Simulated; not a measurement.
# B2Na6F8, a composed functional: a self-consistent calculation at fixed positions

Program: an electronic-structure code (development build), plane waves with its own PAW datasets. The cell is a slab in vacuum. It was generated, and needn't be a real material.

## Input

Lengths are in Å, energies in eV and positions fractional. Keys for the starting density, mixing and convergence are left out.

```yaml
crystal:
  lattice:
    - [7.346152, 0.0, 0.0]
    - [-1.418373, -5.558299, 0.0]
    - [0.0, 0.0, 16.177639]
  atoms:
    - { symbol: B, position: [0.063908, 0.816018, 0.211781] }
    - { symbol: B, position: [0.618824, 0.685139, 0.129052] }
    - { symbol: Na, position: [0.179773, 0.544973, 0.053835] }
    - { symbol: Na, position: [0.498475, 0.963805, 0.291222] }
    - { symbol: Na, position: [0.985977, 0.976433, 0.015887] }
    - { symbol: Na, position: [0.838744, 0.250085, 0.173658] }
    - { symbol: Na, position: [0.406205, 0.113853, 0.094468] }
    - { symbol: Na, position: [0.269379, 0.387133, 0.248754] }
    - { symbol: F, position: [0.910457, 0.61487, 0.093034] }
    - { symbol: F, position: [0.765221, 0.889089, 0.246042] }
    - { symbol: F, position: [0.484957, 0.471862, 0.017619] }
    - { symbol: F, position: [0.338113, 0.749266, 0.172443] }
    - { symbol: F, position: [0.994204, 0.514675, 0.279795] }
    - { symbol: F, position: [0.679198, 0.993604, 0.066994] }
    - { symbol: F, position: [0.117436, 0.135844, 0.145473] }
    - { symbol: F, position: [0.553051, 0.372834, 0.197207] }
kpoints:
  mp_grid: { grid: [3, 3, 1], shift: [0.5, 0.5, 0.0] }
magnetization:
  spin_polarized: false
scf:
  occupations: { method: fermi_dirac }
  lower_state_search: "off"
hamiltonian:
  pseudopotentials: { kind: paw }
  xc: { exchange: rpbe, correlation: pbe }
basis:
  ecutwfc: 420
```

## Result

- Free energy: -15734.2406 eV per cell, -983.3900 eV per atom (its zero depends on the PAW datasets)
- Energy extrapolated to zero smearing: -15734.2210 eV per cell
- Valence electrons: 116
- k-points at the start of the run: 5
- Spin: not polarised

Electrons near each atom are the smooth valence density's integral over a sphere (radii in Å: B 1.15, Na 1.40, F 0.96). The spheres may overlap, only waves up to 11 Å⁻¹ are summed, and the values aren't ionic charges.

| Atom | Electrons |
|---|---|
| B 1 | 1.93 |
| B 2 | 1.93 |
| Na 3 | 8.28 |
| Na 4 | 8.20 |
| Na 5 | 8.20 |
| Na 6 | 8.34 |
| Na 7 | 8.36 |
| Na 8 | 8.31 |
| F 9 | 6.66 |
| F 10 | 6.65 |
| F 11 | 6.63 |
| F 12 | 6.67 |
| F 13 | 6.64 |
| F 14 | 6.67 |
| F 15 | 6.70 |
| F 16 | 6.68 |

Long-wave Fourier components of the smooth valence density, as its integral over the cell times exp(-iG·r), in electrons:

| h k l | d, Å | Re | Im |
|---|---|---|---|
| 0 0 1 | 16.178 | 56.9 | -78.6 |
| 0 0 2 | 8.089 | -15.5 | -48.9 |
| 1 0 0 | 7.118 | -1.14 | -3.36 |
| 1 0 1 | 6.515 | 0.33 | -0.11 |
| 1 0 -1 | 6.515 | 3.65 | -4.89 |
| 0 1 0 | 5.558 | 0.90 | -3.86 |
| 0 0 3 | 5.393 | -3.74 | -2.89 |
| 1 0 2 | 5.344 | 2.02 | -2.42 |
| 1 0 -2 | 5.344 | 5.84 | 0.09 |
| 0 1 1 | 5.257 | -3.50 | -2.41 |
| 0 1 -1 | 5.257 | 5.31 | -2.12 |
| 1 -1 0 | 5.025 | -1.81 | 8.87 |
| 1 -1 1 | 4.799 | 15.1 | 8.80 |
| 1 -1 -1 | 4.799 | 0.08 | -7.64 |

This state isn't known to be the ground state.
